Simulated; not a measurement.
# N2Mg4F2, a composed functional: a self-consistent calculation at fixed positions

Program: an electronic-structure code (development build), plane waves with its own PAW datasets. The cell is strained, with displaced atoms. It was generated, and needn't be a real material.

## Input

Lengths are in Å, energies in eV and positions fractional. Keys for the starting density, mixing and convergence are left out.

```yaml
crystal:
  lattice:
    - [-0.01752, 4.220029, 0.010147]
    - [4.159091, -0.01752, -0.000683]
    - [2.071604, 2.089083, -5.07201]
  atoms:
    - { symbol: "N", position: [0.503126, 0.500731, 0.006484] }
    - { symbol: "N", position: [0.253809, 0.750353, 0.504202] }
    - { symbol: Mg, position: [0.150605, 0.156396, 0.68179] }
    - { symbol: Mg, position: [0.908421, 0.411185, 0.176374] }
    - { symbol: Mg, position: [0.590865, 0.093043, 0.817203] }
    - { symbol: Mg, position: [0.846613, 0.838635, 0.319131] }
    - { symbol: F, position: [0.005465, 0.998245, 0.99869] }
    - { symbol: F, position: [0.754864, 0.253039, 0.498513] }
kpoints:
  mp_grid: { grid: [3, 3, 2], shift: [0, 0, 0] }
magnetization:
  spin_polarized: false
scf:
  occupations: { method: gaussian, width: 0.0335 }
hamiltonian:
  pseudopotentials: { kind: paw }
  xc: { preset: r2scan0, exx: 0.206 }
basis:
  ecutwfc: 500
```

## Result

The hybrid ran on the mesh above. Its free energy and density were then corrected to a 5×5×4 mesh, by adding the change that an r2SCAN run showed between the two meshes.

- Free energy: -10087.1532 eV per cell, -1260.8942 eV per atom (its zero depends on the PAW datasets)
- Valence electrons: 64
- k-points at the start of the run: 10
- Spin: not polarised

Electrons near each atom are the smooth valence density's integral over a sphere (radii in Å: N 1.02, Mg 1.40, F 0.96). The spheres may overlap, only waves up to 11 Å⁻¹ are summed, and the values aren't ionic charges.

| Atom | Electrons |
|---|---|
| N 1 | 4.69 |
| N 2 | 4.69 |
| Mg 3 | 10.50 |
| Mg 4 | 10.36 |
| Mg 5 | 10.42 |
| Mg 6 | 10.37 |
| F 7 | 7.02 |
| F 8 | 7.01 |

Long-wave Fourier components of the smooth valence density, as its integral over the cell times exp(-iG·r), in electrons:

| h k l | d, Å | Re | Im |
|---|---|---|---|
| 0 0 1 | 5.077 | 0.16 | 0.10 |
| 1 0 0 | 3.903 | 10.7 | 10.1 |
| 1 0 1 | 3.890 | 9.69 | -9.68 |
| 0 1 1 | 3.849 | 9.86 | 10.3 |
| 0 1 0 | 3.848 | 9.84 | -9.81 |
| 1 -1 0 | 2.975 | -0.01 | -0.48 |
| 1 1 1 | 2.950 | -0.01 | 0.27 |
| 1 0 -1 | 2.646 | -11.1 | 10.8 |
| 1 0 2 | 2.634 | -10.8 | -11.0 |
| 0 1 2 | 2.626 | -11.3 | 11.4 |
| 0 1 -1 | 2.625 | -11.4 | -11.5 |
| 1 -1 -1 | 2.571 | 5.41 | -0.24 |
| 1 -1 1 | 2.562 | 4.29 | -0.65 |
| 1 1 0 | 2.554 | 5.58 | -0.58 |

This state isn't known to be the ground state.
